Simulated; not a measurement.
# Yb2S6La2, PBE: a self-consistent calculation at fixed positions

Program: an electronic-structure code (development build), plane waves with its own PAW datasets. The cell matches entry 1532896 of the Crystallography Open Database, at 0.978 times its volume per atom.

## Input

Lengths are in Å, energies in eV and positions fractional. Keys for the starting density, mixing and convergence are left out.

```yaml
crystal:
  lattice:
    - [1.94718601, 6.26863082, 0.0]
    - [1.94718601, -6.26863082, 0.0]
    - [0.0, 0.0, -9.44264624]
  atoms:
    - { symbol: Yb, position: [0.0, 0.0, 0.0], spin: 1.0 }
    - { symbol: Yb, position: [0.0, 0.0, 0.5], spin: 1.0 }
    - { symbol: S, position: [0.3585, 0.6415, 0.9389], spin: 0.0 }
    - { symbol: S, position: [0.6415, 0.3585, 0.4389], spin: 0.0 }
    - { symbol: S, position: [0.6415, 0.3585, 0.0611], spin: 0.0 }
    - { symbol: S, position: [0.3585, 0.6415, 0.5611], spin: 0.0 }
    - { symbol: S, position: [0.0835, 0.9165, 0.75], spin: 0.0 }
    - { symbol: S, position: [0.9165, 0.0835, 0.25], spin: 0.0 }
    - { symbol: La, position: [0.74651, 0.25349, 0.75], spin: 0.0 }
    - { symbol: La, position: [0.25349, 0.74651, 0.25], spin: 0.0 }
kpoints:
  mp_grid: { grid: [5, 5, 2], shift: [0.5, 0.5, 0.0] }
magnetization:
  spin_polarized: true
scf:
  occupations: { method: fermi_dirac, width: 0.0388 }
hamiltonian:
  pseudopotentials: { kind: paw }
  xc: pbe
basis:
  ecutwfc: 420
```

## Result

- Free energy: -45521.8441 eV per cell, -4552.1844 eV per atom (its zero depends on the PAW datasets)
- Energy extrapolated to zero smearing: -45521.8116 eV per cell
- Valence electrons: 106
- k-points at the start of the run: 18
- Spin: collinear
- Total spin moment of the cell: about 1.3 μB

Electrons near each atom are the smooth valence density's integral over a sphere (radii in Å: Yb 1.40, S 1.32, La 1.40). The spheres may overlap, only waves up to 11 Å⁻¹ are summed, and the values aren't ionic charges. The spin moments are the program's own, from other spheres that don't overlap.

| Atom | Electrons | Spin moment, μB |
|---|---|---|
| Yb 1 | 22.11 | 0.49 |
| Yb 2 | 22.11 | 0.49 |
| S 3 | 5.37 | 0.04 |
| S 4 | 5.37 | 0.04 |
| S 5 | 5.37 | 0.04 |
| S 6 | 5.37 | 0.04 |
| S 7 | 5.48 | 0.03 |
| S 8 | 5.48 | 0.03 |
| La 9 | 8.17 | 0.01 |
| La 10 | 8.17 | 0.01 |

Long-wave Fourier components of the smooth valence density, as its integral over the cell times exp(-iG·r), in electrons:

| h k l | d, Å | Re | Im |
|---|---|---|---|
| 1 -1 0 | 6.269 | 27.2 | 0.00 |
| 1 -1 1 | 5.223 | 1.96 | 0.00 |
| 1 -1 -1 | 5.223 | -1.96 | 0.00 |
| 0 0 2 | 4.721 | 30.0 | 0.00 |
| 1 -1 2 | 3.771 | 41.9 | 0.00 |
| 1 -1 -2 | 3.771 | 41.9 | 0.00 |
| 1 0 0 | 3.719 | 33.4 | 0.00 |
| 0 1 0 | 3.719 | 33.4 | 0.00 |
| 1 0 1 | 3.460 | -2.65 | 0.00 |
| 1 0 -1 | 3.460 | 2.65 | 0.00 |
| 0 1 1 | 3.460 | 2.65 | 0.00 |
| 0 1 -1 | 3.460 | -2.65 | 0.00 |
| 2 -2 0 | 3.134 | 28.7 | 0.00 |
| 2 -2 1 | 2.975 | 5.46 | 0.00 |

This state isn't known to be the ground state.
